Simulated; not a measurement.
# CdLu3N, r2SCAN with spin-orbit coupling: a self-consistent calculation at fixed positions

Program: an electronic-structure code (development build), plane waves with its own PAW datasets. The cell is a known structure type with other elements put in, then strained and with its atoms displaced. It was generated, and needn't be a real material.

## Input

Lengths are in Å, energies in eV and positions fractional. Keys for the starting density, mixing and convergence are left out.

```yaml
crystal:
  lattice:
    - [4.407963, -0.091966, 0.038969]
    - [-0.091966, 4.582451, -0.079911]
    - [0.038969, -0.079911, 4.489791]
  atoms:
    - { symbol: Cd, position: [0.986871, 0.991346, 0.993178] }
    - { symbol: Lu, position: [0.492281, 0.507344, 0.994403] }
    - { symbol: Lu, position: [0.996946, 0.504884, 0.494389] }
    - { symbol: Lu, position: [0.498774, 0.001332, 0.506034] }
    - { symbol: "N", position: [0.489509, 0.507272, 0.50051] }
kpoints:
  mp_grid: { grid: [4, 4, 4], shift: [0.0, 0.0, 0.0] }
magnetization:
  noncollinear: true
  spin_orbit: true
scf:
  occupations: { method: fermi_dirac }
hamiltonian:
  pseudopotentials: { kind: paw_fr }
  xc: r2scan
basis:
  ecutwfc: 500
```

## Result

- Free energy: -52806.0261 eV per cell, -10561.2052 eV per atom (its zero depends on the PAW datasets)
- Energy extrapolated to zero smearing: -52805.9895 eV per cell
- Valence electrons: 100
- k-points at the start of the run: 36
- Spin: spinor wavefunctions, with every site's spin moment under 0.01 μB

Electrons near each atom are the smooth valence density's integral over a sphere (radii in Å: Cd 1.40, Lu 1.40, N 1.02). The spheres may overlap, only waves up to 11 Å⁻¹ are summed, and the values aren't ionic charges.

| Atom | Electrons |
|---|---|
| Cd 1 | 19.06 |
| Lu 2 | 23.16 |
| Lu 3 | 23.21 |
| Lu 4 | 23.11 |
| N 5 | 5.13 |

Long-wave Fourier components of the smooth valence density, as its integral over the cell times exp(-iG·r), in electrons:

| h k l | d, Å | Re | Im |
|---|---|---|---|
| 0 1 0 | 4.577 | -8.34 | 2.54 |
| 0 0 1 | 4.487 | -8.30 | 1.51 |
| 1 0 0 | 4.405 | -8.28 | 0.32 |
| 0 1 -1 | 3.261 | -0.01 | -0.24 |
| 1 -1 0 | 3.240 | -0.14 | 1.33 |
| 1 0 1 | 3.170 | -0.16 | -0.99 |
| 0 1 1 | 3.150 | -0.15 | 2.25 |
| 1 0 -1 | 3.118 | -0.19 | 1.65 |
| 1 1 0 | 3.112 | -0.27 | 2.21 |
| 1 -1 1 | 2.674 | 56.9 | 3.61 |
| 1 -1 -1 | 2.582 | 55.6 | 1.46 |
| 1 1 -1 | 2.571 | 55.4 | 0.39 |
| 1 1 1 | 2.543 | 54.8 | 2.41 |
| 0 2 0 | 2.289 | 55.9 | -1.52 |

This state isn't known to be the ground state.
